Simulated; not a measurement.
# Li2O8P2Ni2, PBE: a self-consistent calculation at fixed positions

Program: an electronic-structure code (development build), plane waves with its own PAW datasets. The cell is disordered. It was generated, and needn't be a real material.

## Input

Lengths are in Å, energies in eV and positions fractional. Keys for the starting density, mixing and convergence are left out.

```yaml
crystal:
  lattice:
    - [5.446501, -0.033385, 0.435558]
    - [0.429459, 5.745373, -0.709429]
    - [-0.784469, 0.179986, 4.358247]
  atoms:
    - { symbol: Li, position: [0.81203, 0.408492, 0.52712] }
    - { symbol: Li, position: [0.530162, 0.79569, 0.618539] }
    - { symbol: O, position: [0.360433, 0.82145, 0.05814] }
    - { symbol: O, position: [0.219117, 0.16243, 0.472924] }
    - { symbol: O, position: [0.32227, 0.310114, 0.174536] }
    - { symbol: O, position: [0.296121, 0.093094, 0.858127] }
    - { symbol: P, position: [0.304756, 0.465809, 0.768242] }
    - { symbol: P, position: [0.950652, 0.951342, 0.751044] }
    - { symbol: O, position: [0.530461, 0.179335, 0.640423] }
    - { symbol: O, position: [0.003813, 0.240162, 0.138052] }
    - { symbol: O, position: [0.087281, 0.932093, 0.226871] }
    - { symbol: O, position: [0.504493, 0.559358, 0.192668] }
    - { symbol: Ni, position: [0.876266, 0.631244, 0.060768] }
    - { symbol: Ni, position: [0.675438, 0.039468, 0.18482] }
kpoints:
  mp_grid: { grid: [4, 3, 4], shift: [0.5, 0.0, 0.5] }
magnetization:
  spin_polarized: false
scf:
  occupations: { method: fermi_dirac }
  lower_state_search: "off"
hamiltonian:
  pseudopotentials: { kind: paw }
  xc: pbe
basis:
  ecutwfc: 420
```

## Result

- Free energy: -18108.1662 eV per cell, -1293.4404 eV per atom (its zero depends on the PAW datasets)
- Energy extrapolated to zero smearing: -18108.0309 eV per cell
- Valence electrons: 100
- k-points at the start of the run: 24
- Spin: not polarised

Electrons near each atom are the smooth valence density's integral over a sphere (radii in Å: Li 1.40, O 0.95, P 1.39, Ni 1.38). The spheres may overlap, only waves up to 11 Å⁻¹ are summed, and the values aren't ionic charges.

| Atom | Electrons |
|---|---|
| Li 1 | 2.86 |
| Li 2 | 2.97 |
| O 3 | 5.43 |
| O 4 | 5.48 |
| O 5 | 5.47 |
| O 6 | 5.53 |
| P 7 | 4.37 |
| P 8 | 4.30 |
| O 9 | 5.52 |
| O 10 | 5.47 |
| O 11 | 5.46 |
| O 12 | 5.47 |
| Ni 13 | 17.36 |
| Ni 14 | 17.38 |

Long-wave Fourier components of the smooth valence density, as its integral over the cell times exp(-iG·r), in electrons:

| h k l | d, Å | Re | Im |
|---|---|---|---|
| 0 1 0 | 5.773 | 13.7 | -4.52 |
| 1 0 0 | 5.431 | -2.03 | 5.35 |
| 0 0 1 | 4.393 | 25.1 | -25.3 |
| 1 1 0 | 4.056 | -16.7 | 5.70 |
| 1 -1 0 | 3.862 | 3.48 | -7.54 |
| 0 1 -1 | 3.654 | -5.03 | 17.6 |
| 1 0 -1 | 3.583 | -3.94 | 10.5 |
| 0 1 1 | 3.357 | -1.79 | 8.29 |
| 1 0 1 | 3.269 | 17.6 | 4.95 |
| 1 1 -1 | 3.197 | -15.1 | 1.95 |
| 1 -1 -1 | 2.912 | -11.5 | -3.44 |
| 1 -1 1 | 2.890 | 5.78 | -4.41 |
| 0 2 0 | 2.886 | 5.51 | -20.4 |
| 1 1 1 | 2.802 | -3.29 | 1.42 |

This state isn't known to be the ground state.
